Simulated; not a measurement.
# TiO, PBE: a self-consistent calculation at fixed positions

Program: an electronic-structure code (development build), plane waves with its own PAW datasets. The cell matches entry 2002690 of the Crystallography Open Database, at 1.025 times its volume per atom.

## Input

Lengths are in Å, energies in eV and positions fractional. Keys for the starting density, mixing and convergence are left out.

```yaml
crystal:
  lattice:
    - [1.528059, 2.646673, 0.0]
    - [-1.528059, 2.646673, 0.0]
    - [0.0, 0.0, 3.264531]
  atoms:
    - { symbol: Ti, position: [0.6667, 0.6666, 0.0] }
    - { symbol: O, position: [0.0, 0.0, 0.5] }
kpoints:
  mp_grid: { grid: [7, 7, 6], shift: [0.0, 0.0, 0.5] }
magnetization:
  spin_polarized: false
scf:
  occupations: { method: cold, width: 0.1166 }
  lower_state_search: "off"
hamiltonian:
  pseudopotentials: { kind: paw }
  xc: pbe
basis:
  ecutwfc: 420
```

## Result

- Free energy: -3068.4486 eV per cell, -1534.2243 eV per atom (its zero depends on the PAW datasets)
- Energy extrapolated to zero smearing: -3068.4486 eV per cell
- Valence electrons: 18
- k-points at the start of the run: 48
- Spin: not polarised

Electrons near each atom are the smooth valence density's integral over a sphere (radii in Å: Ti 1.40, O 0.95). The spheres may overlap, only waves up to 11 Å⁻¹ are summed, and the values aren't ionic charges.

| Atom | Electrons |
|---|---|
| Ti 1 | 10.63 |
| O 2 | 5.54 |

Long-wave Fourier components of the smooth valence density, as its integral over the cell times exp(-iG·r), in electrons:

| h k l | d, Å | Re | Im |
|---|---|---|---|
| 0 0 1 | 3.264 | 3.12 | 0.00 |
| 0 1 0 | 2.647 | 0.76 | 5.55 |
| 1 0 0 | 2.647 | 0.76 | 5.55 |
| 1 1 0 | 2.647 | 0.76 | -5.55 |
| 0 1 1 | 2.056 | -5.62 | 4.31 |
| 0 1 -1 | 2.056 | -5.62 | 4.31 |
| 1 0 1 | 2.056 | -5.62 | 4.31 |
| 1 0 -1 | 2.056 | -5.62 | 4.31 |
| 1 1 1 | 2.056 | -5.62 | -4.31 |
| 1 1 -1 | 2.056 | -5.62 | -4.31 |
| 0 0 2 | 1.632 | 5.86 | 0.00 |
| 1 2 0 | 1.528 | 4.95 | 0.00 |
| 1 -1 0 | 1.528 | 4.95 | 0.00 |
| 2 1 0 | 1.528 | 4.95 | 0.00 |

This state isn't known to be the ground state.
